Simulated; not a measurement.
# K2OsO2Cl4, a composed functional: a self-consistent calculation at fixed positions

Program: an electronic-structure code (development build), plane waves with its own PAW datasets. The cell is strained, with displaced atoms. It was generated, and needn't be a real material.

## Input

Lengths are in Å, energies in eV and positions fractional. Keys for the starting density, mixing and convergence are left out.

```yaml
crystal:
  lattice:
    - [-3.688065, 3.680135, 4.274276]
    - [3.658117, -3.766715, 4.319514]
    - [3.562779, 3.64143, -4.343436]
  atoms:
    - { symbol: K, position: [0.722933, 0.241369, 0.480354] }
    - { symbol: K, position: [0.22296, 0.747705, 0.489479] }
    - { symbol: Os, position: [0.011588, 0.997516, 0.997918] }
    - { symbol: O, position: [0.192497, 0.206601, 0.011208] }
    - { symbol: O, position: [0.821502, 0.811723, 0.020945] }
    - { symbol: Cl, position: [0.244727, 0.233203, 0.474517] }
    - { symbol: Cl, position: [0.244588, 0.747204, 0.975265] }
    - { symbol: Cl, position: [0.756073, 0.760002, 0.527007] }
    - { symbol: Cl, position: [0.758852, 0.231809, 0.014645] }
kpoints:
  mp_grid: { grid: [3, 3, 4], shift: [0.0, 0.0, 0.0] }
magnetization:
  spin_polarized: false
scf:
  occupations: { method: fermi_dirac }
  lower_state_search: "off"
hamiltonian:
  pseudopotentials: { kind: paw }
  xc:
    exchange: { pbe: { weight: 1.0, kappa: 0.678, mu: 0.1269 } }
    correlation: lda
basis:
  ecutwfc: 420
```

## Result

- Free energy: -19842.6943 eV per cell, -2204.7438 eV per atom (its zero depends on the PAW datasets)
- Energy extrapolated to zero smearing: -19842.6942 eV per cell
- Valence electrons: 74
- k-points at the start of the run: 19
- Spin: not polarised

Electrons near each atom are the smooth valence density's integral over a sphere (radii in Å: K 1.40, Os 1.40, O 0.95, Cl 1.28). The spheres may overlap, only waves up to 11 Å⁻¹ are summed, and the values aren't ionic charges.

| Atom | Electrons |
|---|---|
| K 1 | 7.80 |
| K 2 | 7.80 |
| Os 3 | 16.23 |
| O 4 | 5.85 |
| O 5 | 5.71 |
| Cl 6 | 6.25 |
| Cl 7 | 6.19 |
| Cl 8 | 6.25 |
| Cl 9 | 6.19 |

Long-wave Fourier components of the smooth valence density, as its integral over the cell times exp(-iG·r), in electrons:

| h k l | d, Å | Re | Im |
|---|---|---|---|
| 0 1 -1 | 5.626 | 19.4 | 0.32 |
| 1 0 -1 | 5.546 | 17.2 | -0.80 |
| 1 0 0 | 5.518 | 18.2 | -1.09 |
| 0 1 0 | 5.507 | 18.4 | 0.09 |
| 1 -1 0 | 5.230 | 9.75 | -2.30 |
| 0 0 1 | 5.052 | 9.60 | -1.86 |
| 1 1 -1 | 4.296 | 10.9 | -1.76 |
| 1 -1 1 | 3.659 | 14.1 | 1.70 |
| 1 -1 -1 | 3.609 | 14.3 | 1.68 |
| 0 2 -1 | 3.334 | 13.3 | -0.37 |
| 2 0 -1 | 3.305 | 13.4 | 1.43 |
| 1 1 -2 | 3.303 | 13.1 | -1.66 |
| 1 1 0 | 3.243 | 13.2 | 2.64 |
| 1 -2 1 | 3.104 | 9.46 | -0.69 |

This state isn't known to be the ground state.
